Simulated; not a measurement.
# Na2O4Cu2, r2SCAN: a self-consistent calculation at fixed positions

Program: an electronic-structure code (development build), plane waves with its own PAW datasets. The cell is a known structure type with other elements put in, at an estimated volume. It was generated, and needn't be a real material.

## Input

Lengths are in Å, energies in eV and positions fractional. Keys for the starting density, mixing and convergence are left out.

```yaml
crystal:
  lattice:
    - [3.31627, -5.743938, 0.0]
    - [-1.658135, 0.957319, 6.253318]
    - [-1.658135, -2.871969, 0.0]
  atoms:
    - { symbol: Na, position: [0.0, 0.5, 0.5] }
    - { symbol: Na, position: [0.5, 0.5, 0.5] }
    - { symbol: O, position: [0.104, 0.312, 0.896] }
    - { symbol: O, position: [0.604, 0.312, 0.896] }
    - { symbol: O, position: [0.396, 0.688, 0.104] }
    - { symbol: O, position: [0.896, 0.688, 0.104] }
    - { symbol: Cu, position: [0.0, 0.0, 0.0], spin: 1.0 }
    - { symbol: Cu, position: [0.5, 0.0, 0.0], spin: 1.0 }
kpoints:
  mp_grid: { grid: [4, 3, 6], shift: [0.5, 0.5, 0.5] }
magnetization:
  spin_polarized: true
scf:
  occupations: { method: fermi_dirac }
hamiltonian:
  pseudopotentials: { kind: paw }
  xc: r2scan
basis:
  ecutwfc: 500
```

## Result

- Free energy: -18506.3478 eV per cell, -2313.2935 eV per atom (its zero depends on the PAW datasets)
- Energy extrapolated to zero smearing: -18506.3275 eV per cell
- Valence electrons: 80
- k-points at the start of the run: 36 (the crystal's symmetry wasn't imposed)
- Spin: collinear
- Total spin moment of the cell: about 4.0 μB

Electrons near each atom are the smooth valence density's integral over a sphere (radii in Å: Na 1.40, O 0.95, Cu 1.40). The spheres may overlap, only waves up to 11 Å⁻¹ are summed, and the values aren't ionic charges. The spin moments are the program's own, from other spheres that don't overlap.

| Atom | Electrons | Spin moment, μB |
|---|---|---|
| Na 1 | 8.69 | 0.01 |
| Na 2 | 8.69 | 0.01 |
| O 3 | 5.44 | 0.74 |
| O 4 | 5.44 | 0.74 |
| O 5 | 5.44 | 0.74 |
| O 6 | 5.44 | 0.74 |
| Cu 7 | 18.38 | 0.36 |
| Cu 8 | 18.38 | 0.36 |

Long-wave Fourier components of the smooth valence density, as the integral over the cell of the density times exp(-iG·r), in electrons:

| h k l | d, Å | Re | Im |
|---|---|---|---|
| 0 1 0 | 6.253 | 10.2 | 0.00 |
| 0 2 0 | 3.127 | 30.1 | 0.00 |
| 0 0 1 | 2.839 | 28.7 | 0.00 |
| 2 -1 0 | 2.839 | 28.7 | 0.00 |
| 2 0 1 | 2.839 | 28.7 | 0.00 |
| 0 1 1 | 2.746 | 45.0 | 0.00 |
| 2 0 0 | 2.746 | 44.9 | 0.00 |
| 2 -1 1 | 2.746 | 45.0 | 0.00 |
| 0 1 -1 | 2.449 | 25.4 | 0.00 |
| 2 -2 0 | 2.449 | 25.4 | 0.00 |
| 2 1 1 | 2.449 | 25.4 | 0.00 |
| 0 2 1 | 2.281 | -0.39 | 0.00 |
| 2 1 0 | 2.281 | -0.38 | 0.00 |
| 2 -2 1 | 2.280 | -0.39 | 0.00 |

This state isn't known to be the ground state.
